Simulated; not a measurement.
# Sb2Rb4, a composed functional: a self-consistent calculation at fixed positions

Program: an electronic-structure code (development build), plane waves with its own PAW datasets. The cell is a known structure type with other elements put in, then strained and with its atoms displaced. It was generated, and needn't be a real material.

## Input

Lengths are in Å, energies in eV and positions fractional. Keys for the starting density, mixing and convergence are left out.

```yaml
crystal:
  lattice:
    - [-0.04098, 5.152793, -0.142394]
    - [5.295862, -0.04098, -0.229383]
    - [3.028249, 2.804717, -9.237899]
  atoms:
    - { symbol: Sb, position: [0.036997, 0.109361, 0.74914] }
    - { symbol: Rb, position: [0.64188, 0.620689, 0.702524] }
    - { symbol: Rb, position: [0.304356, 0.327138, 0.336904] }
    - { symbol: Rb, position: [0.494598, 0.927783, 0.004055] }
    - { symbol: Rb, position: [0.993592, 0.510324, 0.974237] }
    - { symbol: Sb, position: [0.83036, 0.881157, 0.273862] }
kpoints:
  mp_grid: { grid: [3, 3, 1], shift: [0, 0, 0] }
magnetization:
  spin_polarized: false
scf:
  occupations: { method: fermi_dirac }
hamiltonian:
  pseudopotentials: { kind: paw }
  xc:
    exchange: pbe
    correlation: pbe
    exx: [{ coeff: 0.194, omega: 0.405 }, { coeff: 0.102 }]
basis:
  ecutwfc: 420
```

## Result

The hybrid ran on the mesh above. Its free energy and density were then corrected to a 4×4×2 mesh, by adding the change that a PBE run showed between the two meshes.

- Free energy: -26050.8193 eV per cell, -4341.8032 eV per atom (its zero depends on the PAW datasets)
- Valence electrons: 66
- k-points at the start of the run: 5
- Spin: not polarised

Electrons near each atom are the smooth valence density's integral over a sphere (radii in Å: Sb 1.40, Rb 1.40). The spheres may overlap, only waves up to 11 Å⁻¹ are summed, and the values aren't ionic charges.

| Atom | Electrons |
|---|---|
| Sb 1 | 13.15 |
| Rb 2 | 7.48 |
| Rb 3 | 7.47 |
| Rb 4 | 7.54 |
| Rb 5 | 7.53 |
| Sb 6 | 13.02 |

Long-wave Fourier components of the smooth valence density, as its integral over the cell times exp(-iG·r), in electrons:

| h k l | d, Å | Re | Im |
|---|---|---|---|
| 0 0 1 | 9.015 | 7.11 | 2.08 |
| 0 1 1 | 5.192 | 8.14 | 1.29 |
| 1 0 1 | 5.024 | 4.86 | 5.45 |
| 0 1 0 | 4.951 | 10.4 | 2.50 |
| 1 0 0 | 4.877 | 11.8 | 6.83 |
| 0 0 2 | 4.508 | -19.2 | 6.91 |
| 0 1 2 | 4.152 | -7.51 | 2.03 |
| 1 0 2 | 4.022 | -7.94 | -3.92 |
| 1 0 -1 | 3.805 | -2.03 | -4.51 |
| 0 1 -1 | 3.804 | -5.32 | 5.04 |
| 1 -1 0 | 3.721 | 19.5 | 9.50 |
| 1 1 1 | 3.650 | 18.6 | 6.30 |
| 1 1 2 | 3.509 | -20.1 | -6.00 |
| 1 -1 -1 | 3.466 | -14.7 | 1.41 |

This state isn't known to be the ground state.
